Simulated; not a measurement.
# Sc4Fe4O11, r2SCAN: a self-consistent calculation at fixed positions

Program: an electronic-structure code (development build), plane waves with its own PAW datasets. The cell is a crystal's, with a point defect. It was generated, and needn't be a real material.

## Input

Lengths are in Å, energies in eV and positions fractional. Keys for the starting density, mixing and convergence are left out.

```yaml
crystal:
  lattice:
    - [7.843108, 4.536207, 0.002043]
    - [-2.612499, 4.532968, 0.00045]
    - [-0.000223, -3.021639, 4.6737]
  atoms:
    - { symbol: Sc, position: [0.102233, 0.30667, 0.643935] }
    - { symbol: Sc, position: [0.600605, 0.804626, 0.602428] }
    - { symbol: Sc, position: [0.347791, 0.042309, 0.088873] }
    - { symbol: Sc, position: [0.854592, 0.548197, 0.116024] }
    - { symbol: Fe, position: [0.993883, 0.989912, 0.98409] }
    - { symbol: Fe, position: [0.500047, 0.515294, 0.009205] }
    - { symbol: Fe, position: [0.249517, 0.744602, 0.507449] }
    - { symbol: Fe, position: [0.734087, 0.251677, 0.495461] }
    - { symbol: O, position: [0.06823, 0.470302, 0.320553] }
    - { symbol: O, position: [0.562216, 0.989877, 0.334939] }
    - { symbol: O, position: [0.391427, 0.5303, 0.333067] }
    - { symbol: O, position: [0.884972, 0.021709, 0.309021] }
    - { symbol: O, position: [0.2003, 0.996705, 0.310475] }
    - { symbol: O, position: [0.696943, 0.485491, 0.317306] }
    - { symbol: O, position: [0.634172, 0.574054, 0.805278] }
    - { symbol: O, position: [0.456584, 0.090574, 0.825697] }
    - { symbol: O, position: [0.954045, 0.56449, 0.804492] }
    - { symbol: O, position: [0.316364, 0.62614, 0.822358] }
    - { symbol: O, position: [0.80527, 0.086143, 0.81406] }
kpoints:
  mp_grid: { grid: [2, 4, 4], shift: [0.0, 0.0, 0.0] }
magnetization:
  spin_polarized: false
scf:
  occupations: { method: methfessel_paxton, width: 0.1548 }
  lower_state_search: "off"
hamiltonian:
  pseudopotentials: { kind: paw }
  xc: r2scan
basis:
  ecutwfc: 500
```

## Result

- Free energy: -32772.0125 eV per cell, -1724.8428 eV per atom (its zero depends on the PAW datasets)
- Energy extrapolated to zero smearing: -32772.0057 eV per cell
- Valence electrons: 174
- k-points at the start of the run: 20
- Spin: not polarised

Electrons near each atom are the smooth valence density's integral over a sphere (radii in Å: Sc 1.40, Fe 1.40, O 0.95). The spheres may overlap, only waves up to 11 Å⁻¹ are summed, and the values aren't ionic charges.

| Atom | Electrons |
|---|---|
| Sc 1 | 9.67 |
| Sc 2 | 10.25 |
| Sc 3 | 10.02 |
| Sc 4 | 9.73 |
| Fe 5 | 15.70 |
| Fe 6 | 15.89 |
| Fe 7 | 16.11 |
| Fe 8 | 16.25 |
| O 9 | 5.69 |
| O 10 | 5.76 |
| O 11 | 5.71 |
| O 12 | 5.65 |
| O 13 | 5.66 |
| O 14 | 5.74 |
| O 15 | 5.70 |
| O 16 | 5.71 |
| O 17 | 5.73 |
| O 18 | 5.77 |
| O 19 | 5.73 |

Long-wave Fourier components of the smooth valence density, as the integral over the cell of the density times exp(-iG·r), in electrons:

| h k l | d, Å | Re | Im |
|---|---|---|---|
| 1 0 0 | 8.623 | -5.92 | 4.74 |
| 1 0 -1 | 4.768 | 2.90 | 1.25 |
| 0 0 1 | 4.674 | -1.93 | -2.02 |
| 0 1 0 | 4.566 | -4.68 | 4.50 |
| 0 1 -1 | 4.565 | 2.99 | 3.86 |
| 1 1 -1 | 4.313 | 2.04 | 1.96 |
| 2 0 0 | 4.311 | 1.41 | 2.32 |
| 1 -1 0 | 4.309 | -5.99 | 4.20 |
| 1 1 0 | 3.808 | 29.1 | -14.7 |
| 2 0 -1 | 3.804 | 34.6 | 23.3 |
| 1 -1 1 | 3.804 | 24.7 | -20.0 |
| 1 0 1 | 3.665 | -0.33 | -0.91 |
| 2 1 -1 | 3.402 | 3.07 | 1.95 |
| 2 -1 0 | 3.397 | 1.02 | 4.97 |

This state isn't known to be the ground state. Spin polarisation was switched off, and a magnetic state may lie much lower.
